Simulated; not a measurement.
# Bi4Hf2, PBE: a self-consistent calculation at fixed positions

Program: an electronic-structure code (development build), plane waves with its own PAW datasets. The cell is a slab in vacuum. It was generated, and needn't be a real material.

## Input

Lengths are in Å, energies in eV and positions fractional. Keys for the starting density, mixing and convergence are left out.

```yaml
crystal:
  lattice:
    - [4.508828, 0.0, 0.0]
    - [0.421325, -4.43723, 0.0]
    - [0.0, 0.0, 22.24243814]
  atoms:
    - { symbol: Bi, position: [0.877763, 0.595334, 0.38215235] }
    - { symbol: Bi, position: [0.348123, 0.117842, 0.54330482] }
    - { symbol: Bi, position: [0.367279, 0.114205, 0.38860013] }
    - { symbol: Bi, position: [0.841861, 0.643631, 0.53853953] }
    - { symbol: Hf, position: [0.358188, 0.624624, 0.46351944] }
    - { symbol: Hf, position: [0.81796, 0.111964, 0.61784765] }
kpoints:
  mp_grid: { grid: [4, 4, 1], shift: [0.0, 0.0, 0.0] }
magnetization:
  spin_polarized: false
scf:
  occupations: { method: fermi_dirac, width: 0.1301 }
  lower_state_search: "off"
hamiltonian:
  pseudopotentials: { kind: paw }
  xc: pbe
efield:
  axis: 3
  dipole_correction: true
basis:
  ecutwfc: 420
```

## Result

- Free energy: -81022.2483 eV per cell, -13503.7080 eV per atom (its zero depends on the PAW datasets)
- Energy extrapolated to zero smearing: -81022.0406 eV per cell
- Valence electrons: 112
- k-points at the start of the run: 10
- Spin: not polarised

Electrons near each atom are the smooth valence density's integral over a sphere (radii in Å: Bi 1.40, Hf 1.40). The spheres may overlap, only waves up to 11 Å⁻¹ are summed, and the values aren't ionic charges.

| Atom | Electrons |
|---|---|
| Bi 1 | 12.98 |
| Bi 2 | 13.24 |
| Bi 3 | 13.06 |
| Bi 4 | 13.23 |
| Hf 5 | 24.38 |
| Hf 6 | 24.02 |

Long-wave Fourier components of the smooth valence density, as its integral over the cell times exp(-iG·r), in electrons:

| h k l | d, Å | Re | Im |
|---|---|---|---|
| 0 0 1 | 22.242 | -94.9 | -0.49 |
| 0 0 2 | 11.121 | 53.2 | 0.31 |
| 0 0 3 | 7.414 | -8.41 | 0.39 |
| 0 0 4 | 5.561 | -19.3 | -0.72 |
| 1 0 0 | 4.489 | -4.53 | 2.36 |
| 0 0 5 | 4.449 | 22.7 | 0.00 |
| 0 1 0 | 4.437 | 1.50 | 1.58 |
| 1 0 1 | 4.400 | -9.80 | 10.2 |
| 1 0 -1 | 4.400 | 23.1 | -5.82 |
| 0 1 1 | 4.351 | 13.8 | 10.6 |
| 0 1 -1 | 4.351 | -9.96 | -20.2 |
| 1 0 2 | 4.162 | 14.3 | -26.0 |
| 1 0 -2 | 4.162 | -37.3 | 0.32 |
| 0 1 2 | 4.121 | -28.7 | -11.5 |

This state isn't known to be the ground state.
